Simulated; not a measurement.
# KNdS2, PBE: a self-consistent calculation at fixed positions

Program: an electronic-structure code (development build), plane waves with its own PAW datasets. The cell is strained, with displaced atoms. It was generated, and needn't be a real material.

## Input

Lengths are in Å, energies in eV and positions fractional. Keys for the starting density, mixing and convergence are left out.

```yaml
crystal:
  lattice:
    - [4.215626, 0.024659, 0.029275]
    - [-2.086458, 3.621593, 0.01944]
    - [-2.049355, 1.267984, 7.454276]
  atoms:
    - { symbol: K, position: [0.98877, 0.991773, 0.99391] }
    - { symbol: Nd, position: [0.503895, 0.50861, 0.498769], spin: 3, spin_axis: [-0.26159, 0.16185, 0.95151] }
    - { symbol: S, position: [0.241106, 0.761354, 0.711694] }
    - { symbol: S, position: [0.756786, 0.21993, 0.29963] }
kpoints:
  mp_grid: { grid: [5, 5, 3], shift: [0.0, 0.5, 0.5] }
magnetization:
  noncollinear: true
  spin_orbit: false
scf:
  occupations: { method: fermi_dirac }
hamiltonian:
  pseudopotentials: { kind: paw }
  xc: pbe
basis:
  ecutwfc: 420
```

## Result

- Free energy: -10680.2455 eV per cell, -2670.0614 eV per atom (its zero depends on the PAW datasets)
- Energy extrapolated to zero smearing: -10680.2235 eV per cell
- Valence electrons: 35
- k-points at the start of the run: 38
- Spin: spinor wavefunctions
- Total spin moment of the cell: about (-0.8, 0.5, 2.9) μB

Electrons near each atom are the smooth valence density's integral over a sphere (radii in Å: K 1.40, Nd 1.40, S 1.32). The spheres may overlap, only waves up to 11 Å⁻¹ are summed, and the values aren't ionic charges. The spin moments are the program's own, under a smooth weight round each atom that overlaps its neighbours', so an atom can show some of a neighbour's spin and they needn't add up to the total.

| Atom | Electrons | Spin moment (x, y, z), μB |
|---|---|---|
| K 1 | 7.84 | 0.00, 0.00, 0.00 |
| Nd 2 | 11.46 | -0.76, 0.47, 2.75 |
| S 3 | 5.33 | 0.01, -0.01, -0.04 |
| S 4 | 5.35 | 0.01, -0.01, -0.04 |

Long-wave Fourier components of the smooth valence density, as its integral over the cell times exp(-iG·r), in electrons:

| h k l | d, Å | Re | Im |
|---|---|---|---|
| 0 0 1 | 7.456 | -7.04 | 0.33 |
| 0 0 2 | 3.728 | 7.94 | 1.03 |
| 1 0 0 | 3.629 | -1.79 | 0.61 |
| 1 -1 -1 | 3.580 | -1.39 | -0.30 |
| 0 1 0 | 3.576 | -1.14 | 0.79 |
| 0 1 1 | 3.474 | 6.69 | -0.01 |
| 1 0 -1 | 3.461 | 6.82 | -0.34 |
| 1 -1 0 | 3.454 | 6.76 | 0.69 |
| 1 0 1 | 3.095 | 17.4 | 0.29 |
| 1 -1 -2 | 3.040 | 16.9 | -0.10 |
| 0 1 -1 | 3.021 | 16.7 | 0.14 |
| 0 1 2 | 2.846 | 0.64 | 0.83 |
| 1 -1 1 | 2.821 | 0.80 | -0.15 |
| 1 0 -2 | 2.806 | 1.01 | 0.40 |

This state isn't known to be the ground state. An open f shell has many self-consistent states, and a run often ends in a higher one.
